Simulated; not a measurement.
# SrEu2As2, PBE: a self-consistent calculation at fixed positions

Program: an electronic-structure code (development build), plane waves with its own PAW datasets. The cell is a known structure type with other elements put in, at an estimated volume. It was generated, and needn't be a real material.

## Input

Lengths are in Å, energies in eV and positions fractional. Keys for the starting density, mixing and convergence are left out.

```yaml
crystal:
  lattice:
    - [2.177574, 3.771668, 0.0]
    - [-2.177574, 3.771668, 0.0]
    - [0.0, -2.514445, 9.228966]
  atoms:
    - { symbol: Sr, position: [0.0, 0.0, 0.0] }
    - { symbol: Eu, position: [0.2086, 0.2086, 0.6258] }
    - { symbol: Eu, position: [0.7914, 0.7914, 0.3742] }
    - { symbol: As, position: [0.40736, 0.40736, 0.22208] }
    - { symbol: As, position: [0.59264, 0.59264, 0.77792] }
kpoints:
  mp_grid: { grid: [5, 5, 2], shift: [0.0, 0.0, 0.5] }
magnetization:
  spin_polarized: false
scf:
  occupations: { method: fermi_dirac }
  lower_state_search: "off"
hamiltonian:
  pseudopotentials: { kind: paw }
  xc: pbe
basis:
  ecutwfc: 420
```

## Result

- Free energy: -30780.8804 eV per cell, -6156.1761 eV per atom (its zero depends on the PAW datasets)
- Energy extrapolated to zero smearing: -30780.0666 eV per cell
- Valence electrons: 74
- k-points at the start of the run: 15
- Spin: not polarised

Electrons near each atom are the smooth valence density's integral over a sphere (radii in Å: Sr 1.40, Eu 1.40, As 1.40). The spheres may overlap, only waves up to 11 Å⁻¹ are summed, and the values aren't ionic charges.

| Atom | Electrons |
|---|---|
| Sr 1 | 8.01 |
| Eu 2 | 14.83 |
| Eu 3 | 14.83 |
| As 4 | 14.14 |
| As 5 | 14.14 |

Long-wave Fourier components of the smooth valence density, as its integral over the cell times exp(-iG·r), in electrons:

| h k l | d, Å | Re | Im |
|---|---|---|---|
| 0 0 1 | 9.229 | -8.15 | 0.00 |
| 0 0 2 | 4.614 | -17.3 | 0.00 |
| 0 1 0 | 3.737 | -7.61 | 0.00 |
| 1 0 0 | 3.737 | -7.61 | 0.00 |
| 1 1 -1 | 3.737 | -7.61 | 0.00 |
| 0 1 -1 | 3.639 | -4.72 | 0.00 |
| 1 0 -1 | 3.639 | -4.72 | 0.00 |
| 1 1 0 | 3.639 | -4.73 | 0.00 |
| 0 1 1 | 3.312 | 0.95 | 0.00 |
| 1 0 1 | 3.312 | 0.95 | 0.00 |
| 1 1 -2 | 3.312 | 0.95 | 0.00 |
| 0 1 -2 | 3.117 | 44.2 | 0.00 |
| 1 0 -2 | 3.117 | 44.2 | 0.00 |
| 1 1 1 | 3.117 | 44.2 | 0.00 |

This state isn't known to be the ground state.
